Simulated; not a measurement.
# Y2Pb2Ge2, PBE: a self-consistent calculation at fixed positions

Program: an electronic-structure code (development build), plane waves with its own PAW datasets. The cell is a known structure type with other elements put in, then strained and with its atoms displaced. It was generated, and needn't be a real material.

## Input

Lengths are in Å, energies in eV and positions fractional. Keys for the starting density, mixing and convergence are left out.

```yaml
crystal:
  lattice:
    - [0.030682, 4.662205, 0.00411]
    - [4.695224, 0.030682, 0.05228]
    - [2.272975, 2.33937, -8.061753]
  atoms:
    - { symbol: "Y", position: [0.621178, 0.580834, 0.849668] }
    - { symbol: "Y", position: [0.350174, 0.86058, 0.302292] }
    - { symbol: Pb, position: [0.195869, 0.141901, 0.643694] }
    - { symbol: Pb, position: [0.849893, 0.410246, 0.19796] }
    - { symbol: Ge, position: [0.027883, 0.896956, 0.031763] }
    - { symbol: Ge, position: [0.634138, 0.180742, 0.515429] }
kpoints:
  mp_grid: { grid: [4, 4, 3], shift: [0.0, 0.5, 0.5] }
magnetization:
  spin_polarized: false
scf:
  occupations: { method: fermi_dirac }
  lower_state_search: "off"
hamiltonian:
  pseudopotentials: { kind: paw }
  xc: pbe
basis:
  ecutwfc: 420
```

## Result

- Free energy: -40096.4726 eV per cell, -6682.7454 eV per atom (its zero depends on the PAW datasets)
- Energy extrapolated to zero smearing: -40096.4237 eV per cell
- Valence electrons: 78
- k-points at the start of the run: 24
- Spin: not polarised

Electrons near each atom are the smooth valence density's integral over a sphere (radii in Å: Y 1.40, Pb 1.40, Ge 1.40). The spheres may overlap, only waves up to 11 Å⁻¹ are summed, and the values aren't ionic charges.

| Atom | Electrons |
|---|---|
| Y 1 | 8.65 |
| Y 2 | 8.78 |
| Pb 3 | 12.53 |
| Pb 4 | 12.32 |
| Ge 5 | 12.96 |
| Ge 6 | 13.58 |

Long-wave Fourier components of the smooth valence density, as its integral over the cell times exp(-iG·r), in electrons:

| h k l | d, Å | Re | Im |
|---|---|---|---|
| 0 0 1 | 8.088 | -1.39 | -4.74 |
| 0 1 0 | 4.535 | 10.3 | -7.73 |
| 0 1 1 | 4.481 | -1.94 | 23.1 |
| 1 0 0 | 4.481 | 3.52 | 4.40 |
| 1 0 1 | 4.478 | 21.5 | -3.22 |
| 0 0 2 | 4.044 | 3.82 | -11.1 |
| 0 1 -1 | 3.580 | -11.5 | 16.8 |
| 1 0 -1 | 3.529 | 11.6 | 7.07 |
| 1 0 2 | 3.524 | -1.80 | -9.96 |
| 0 1 2 | 3.502 | 0.78 | -10.4 |
| 1 1 1 | 3.330 | 4.85 | -8.77 |
| 1 -1 0 | 3.286 | -2.95 | -17.9 |
| 1 1 0 | 3.097 | 10.9 | -11.0 |
| 1 1 2 | 3.061 | 12.0 | 28.3 |

This state isn't known to be the ground state.
